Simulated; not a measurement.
# Ta3N3, PBE: a self-consistent calculation at fixed positions

Program: an electronic-structure code (development build), plane waves with its own PAW datasets. The cell is strained, with displaced atoms. It was generated, and needn't be a real material.

## Input

Lengths are in Å, energies in eV and positions fractional. Keys for the starting density, mixing and convergence are left out.

```yaml
crystal:
  lattice:
    - [5.061973, 0.003565, -0.034054]
    - [-2.527899, 4.393618, 0.051731]
    - [-0.019078, 0.02245, 2.9162]
  atoms:
    - { symbol: Ta, position: [0.329687, 0.669737, 0.511895] }
    - { symbol: Ta, position: [0.668531, 0.335854, 0.504959] }
    - { symbol: Ta, position: [0.000198, 0.997865, 0.005447] }
    - { symbol: "N", position: [0.392328, 0.001075, 0.989728] }
    - { symbol: "N", position: [0.606837, 0.606194, 0.995043] }
    - { symbol: "N", position: [0.003017, 0.39737, 0.001577] }
kpoints:
  mp_grid: { grid: [4, 4, 6], shift: [0.5, 0.5, 0.0] }
magnetization:
  spin_polarized: false
scf:
  occupations: { method: fermi_dirac }
  lower_state_search: "off"
hamiltonian:
  pseudopotentials: { kind: paw }
  xc: pbe
total_charge: -1
basis:
  ecutwfc: 420
```

## Result

- Free energy: -30934.0554 eV per cell, -5155.6759 eV per atom (its zero depends on the PAW datasets)
- Energy extrapolated to zero smearing: -30934.0154 eV per cell
- Valence electrons: 55
- k-points at the start of the run: 48
- Spin: not polarised

Electrons near each atom are the smooth valence density's integral over a sphere (radii in Å: Ta 1.40, N 1.02). The spheres may overlap, only waves up to 11 Å⁻¹ are summed, and the values aren't ionic charges.

| Atom | Electrons |
|---|---|
| Ta 1 | 12.06 |
| Ta 2 | 12.05 |
| Ta 3 | 12.02 |
| N 4 | 5.31 |
| N 5 | 5.29 |
| N 6 | 5.30 |

Long-wave Fourier components of the smooth valence density, as its integral over the cell times exp(-iG·r), in electrons:

| h k l | d, Å | Re | Im |
|---|---|---|---|
| 0 1 0 | 4.395 | -2.33 | 0.34 |
| 1 0 0 | 4.389 | -1.99 | -0.16 |
| 1 -1 0 | 4.383 | -2.57 | -0.44 |
| 0 0 1 | 2.916 | 3.41 | 0.77 |
| 1 1 0 | 2.538 | 11.9 | -6.45 |
| 1 -2 0 | 2.534 | 12.1 | -6.20 |
| 2 -1 0 | 2.531 | 11.9 | 6.74 |
| 1 -1 -1 | 2.450 | 8.57 | 0.49 |
| 0 1 1 | 2.447 | 7.98 | -0.27 |
| 1 0 -1 | 2.433 | 7.84 | 0.61 |
| 1 0 1 | 2.425 | 8.29 | -0.72 |
| 0 1 -1 | 2.412 | 8.30 | 0.30 |
| 1 -1 1 | 2.406 | 8.21 | -0.46 |
| 0 2 0 | 2.197 | 3.77 | 0.20 |

This state isn't known to be the ground state.
